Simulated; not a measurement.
# Cl4C2, PBE: a self-consistent calculation at fixed positions

Program: an electronic-structure code (development build), plane waves with its own PAW datasets. The cell is a known structure type with other elements put in, at an estimated volume. It was generated, and needn't be a real material.

## Input

Lengths are in Å, energies in eV and positions fractional. Keys for the starting density, mixing and convergence are left out.

```yaml
crystal:
  lattice:
    - [0.0, 3.387294, 0.0]
    - [4.774705, -1.693647, 0.0]
    - [-0.880599, 1.693647, -6.725801]
  atoms:
    - { symbol: Cl, position: [0.142, 0.257, 0.973] }
    - { symbol: Cl, position: [0.858, 0.743, 0.027] }
    - { symbol: C, position: [0.843, 0.382, 0.696] }
    - { symbol: C, position: [0.157, 0.618, 0.304] }
    - { symbol: Cl, position: [0.596, 0.799, 0.607] }
    - { symbol: Cl, position: [0.404, 0.201, 0.393] }
kpoints:
  mp_grid: { grid: [6, 4, 3], shift: [0.5, 0.0, 0.5] }
magnetization:
  spin_polarized: false
scf:
  occupations: { method: gaussian, width: 0.0153 }
  lower_state_search: "off"
hamiltonian:
  pseudopotentials: { kind: paw }
  xc: pbe
basis:
  ecutwfc: 420
```

## Result

- Free energy: -4807.2047 eV per cell, -801.2008 eV per atom (its zero depends on the PAW datasets)
- Energy extrapolated to zero smearing: -4807.2043 eV per cell
- Valence electrons: 36
- k-points at the start of the run: 36
- Spin: not polarised

Electrons near each atom are the smooth valence density's integral over a sphere (radii in Å: Cl 1.28, C 1.06). The spheres may overlap, only waves up to 11 Å⁻¹ are summed, and the values aren't ionic charges.

| Atom | Electrons |
|---|---|
| Cl 1 | 6.01 |
| Cl 2 | 6.01 |
| C 3 | 2.79 |
| C 4 | 2.79 |
| Cl 5 | 5.99 |
| Cl 6 | 5.99 |

Long-wave Fourier components of the smooth valence density, as its integral over the cell times exp(-iG·r), in electrons:

| h k l | d, Å | Re | Im |
|---|---|---|---|
| 0 0 1 | 6.726 | 0.16 | 0.00 |
| 0 1 0 | 4.734 | -1.64 | 0.00 |
| 0 1 -1 | 4.132 | -0.73 | 0.00 |
| 0 1 1 | 3.655 | -1.75 | 0.00 |
| 0 0 2 | 3.363 | 5.69 | 0.00 |
| 1 0 0 | 3.134 | 0.84 | 0.00 |
| 1 -1 1 | 3.134 | 0.84 | 0.00 |
| 1 0 1 | 3.073 | 3.34 | 0.00 |
| 1 -1 0 | 3.073 | 3.34 | 0.00 |
| 0 1 -2 | 2.927 | -4.33 | 0.00 |
| 1 0 -1 | 2.654 | 10.4 | 0.00 |
| 1 -1 2 | 2.654 | 10.4 | 0.00 |
| 0 1 2 | 2.588 | 7.48 | 0.00 |
| 1 0 2 | 2.547 | 6.60 | 0.00 |

This state isn't known to be the ground state.
